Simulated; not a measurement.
# Li4H4Rh, r2SCAN: a self-consistent calculation at fixed positions

Program: an electronic-structure code (development build), plane waves with its own PAW datasets. The cell is strained, with displaced atoms. It was generated, and needn't be a real material.

## Input

Lengths are in Å, energies in eV and positions fractional. Keys for the starting density, mixing and convergence are left out.

```yaml
crystal:
  lattice:
    - [0.011819, 0.159974, 4.119341]
    - [3.270276, -3.054623, 1.94552]
    - [3.233957, 3.030123, -1.927306]
  atoms:
    - { symbol: Li, position: [0.162063, 0.182325, 0.601123] }
    - { symbol: Li, position: [0.387737, 0.437083, 0.230781] }
    - { symbol: Li, position: [0.727775, 0.824164, 0.373796] }
    - { symbol: Li, position: [0.556601, 0.640517, 0.79404] }
    - { symbol: H, position: [0.264029, 0.79337, 0.345838] }
    - { symbol: H, position: [0.12087, 0.649363, 0.856306] }
    - { symbol: H, position: [0.726632, 0.2047, 0.648936] }
    - { symbol: H, position: [0.974554, 0.371647, 0.222829] }
    - { symbol: Rh, position: [0.996271, 0.040888, 0.025096] }
kpoints:
  mp_grid: { grid: [5, 4, 4], shift: [0.5, 0.5, 0.5] }
magnetization:
  spin_polarized: false
scf:
  occupations: { method: fermi_dirac }
  lower_state_search: "off"
hamiltonian:
  pseudopotentials: { kind: paw }
  xc: r2scan
basis:
  ecutwfc: 500
```

## Result

- Free energy: -7302.7645 eV per cell, -811.4183 eV per atom (its zero depends on the PAW datasets)
- Energy extrapolated to zero smearing: -7302.7392 eV per cell
- Valence electrons: 33
- k-points at the start of the run: 40
- Spin: not polarised

Electrons near each atom are the smooth valence density's integral over a sphere (radii in Å: Li 1.40, H 0.66, Rh 1.40). The spheres may overlap, only waves up to 11 Å⁻¹ are summed, and the values aren't ionic charges.

| Atom | Electrons |
|---|---|
| Li 1 | 2.90 |
| Li 2 | 2.99 |
| Li 3 | 2.77 |
| Li 4 | 2.76 |
| H 5 | 0.70 |
| H 6 | 0.63 |
| H 7 | 0.67 |
| H 8 | 0.68 |
| Rh 9 | 16.33 |

Long-wave Fourier components of the smooth valence density, as its integral over the cell times exp(-iG·r), in electrons:

| h k l | d, Å | Re | Im |
|---|---|---|---|
| 0 1 0 | 4.517 | 11.2 | -2.64 |
| 0 0 1 | 4.481 | 10.9 | -2.72 |
| 1 0 0 | 3.561 | 10.6 | -0.54 |
| 1 1 0 | 3.484 | 11.3 | -3.71 |
| 1 0 -1 | 3.465 | 11.2 | 1.63 |
| 1 1 -1 | 3.313 | 9.85 | -0.87 |
| 0 1 1 | 3.252 | 8.35 | -3.19 |
| 0 1 -1 | 3.115 | 8.42 | -0.86 |
| 1 1 1 | 2.402 | 12.1 | -1.80 |
| 1 -1 0 | 2.402 | 11.9 | 5.07 |
| 1 -1 -1 | 2.401 | 5.67 | 3.20 |
| 1 0 1 | 2.397 | 7.52 | -1.17 |
| 1 2 0 | 2.332 | 5.24 | -4.66 |
| 1 0 -2 | 2.310 | 11.8 | 4.14 |

This state isn't known to be the ground state.
